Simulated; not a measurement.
# SZr, r2SCAN: a self-consistent calculation at fixed positions

Program: an electronic-structure code (development build), plane waves with its own PAW datasets. The cell is a known structure type with other elements put in, at an estimated volume. It was generated, and needn't be a real material.

## Input

Lengths are in Å, energies in eV and positions fractional. Keys for the starting density, mixing and convergence are left out.

```yaml
crystal:
  lattice:
    - [0.0, 2.583789, 2.583789]
    - [2.583789, 0.0, 2.583789]
    - [2.583789, 2.583789, 0.0]
  atoms:
    - { symbol: S, position: [0.5, 0.5, 0.5] }
    - { symbol: Zr, position: [0.0, 0.0, 0.0] }
kpoints:
  mp_grid: { grid: [6, 6, 6], shift: [0.0, 0.0, 0.0] }
magnetization:
  spin_polarized: false
scf:
  occupations: { method: fermi_dirac, width: 0.0543 }
  lower_state_search: "off"
hamiltonian:
  pseudopotentials: { kind: paw }
  xc: r2scan
basis:
  ecutwfc: 500
```

## Result

- Free energy: -5103.9189 eV per cell, -2551.9595 eV per atom (its zero depends on the PAW datasets)
- Energy extrapolated to zero smearing: -5103.9090 eV per cell
- Valence electrons: 18
- k-points at the start of the run: 16
- Spin: not polarised

Electrons near each atom are the smooth valence density's integral over a sphere (radii in Å: S 1.32, Zr 1.40). The spheres may overlap, only waves up to 11 Å⁻¹ are summed, and the values aren't ionic charges.

| Atom | Electrons |
|---|---|
| S 1 | 5.76 |
| Zr 2 | 10.19 |

Long-wave Fourier components of the smooth valence density, as its integral over the cell times exp(-iG·r), in electrons:

| h k l | d, Å | Re | Im |
|---|---|---|---|
| 0 0 1 | 2.983 | 3.25 | 0.00 |
| 0 1 0 | 2.983 | 3.25 | 0.00 |
| 1 0 0 | 2.983 | 3.25 | 0.00 |
| 1 1 1 | 2.983 | 3.25 | 0.00 |
| 0 1 1 | 2.584 | 6.81 | 0.00 |
| 1 0 1 | 2.584 | 6.81 | 0.00 |
| 1 1 0 | 2.584 | 6.81 | 0.00 |
| 0 1 -1 | 1.827 | 3.06 | 0.00 |
| 1 0 -1 | 1.827 | 3.06 | 0.00 |
| 1 1 2 | 1.827 | 3.06 | 0.00 |
| 1 2 1 | 1.827 | 3.06 | 0.00 |
| 1 -1 0 | 1.827 | 3.06 | 0.00 |
| 2 1 1 | 1.827 | 3.06 | 0.00 |
| 0 1 2 | 1.558 | 1.62 | 0.00 |

This state isn't known to be the ground state.
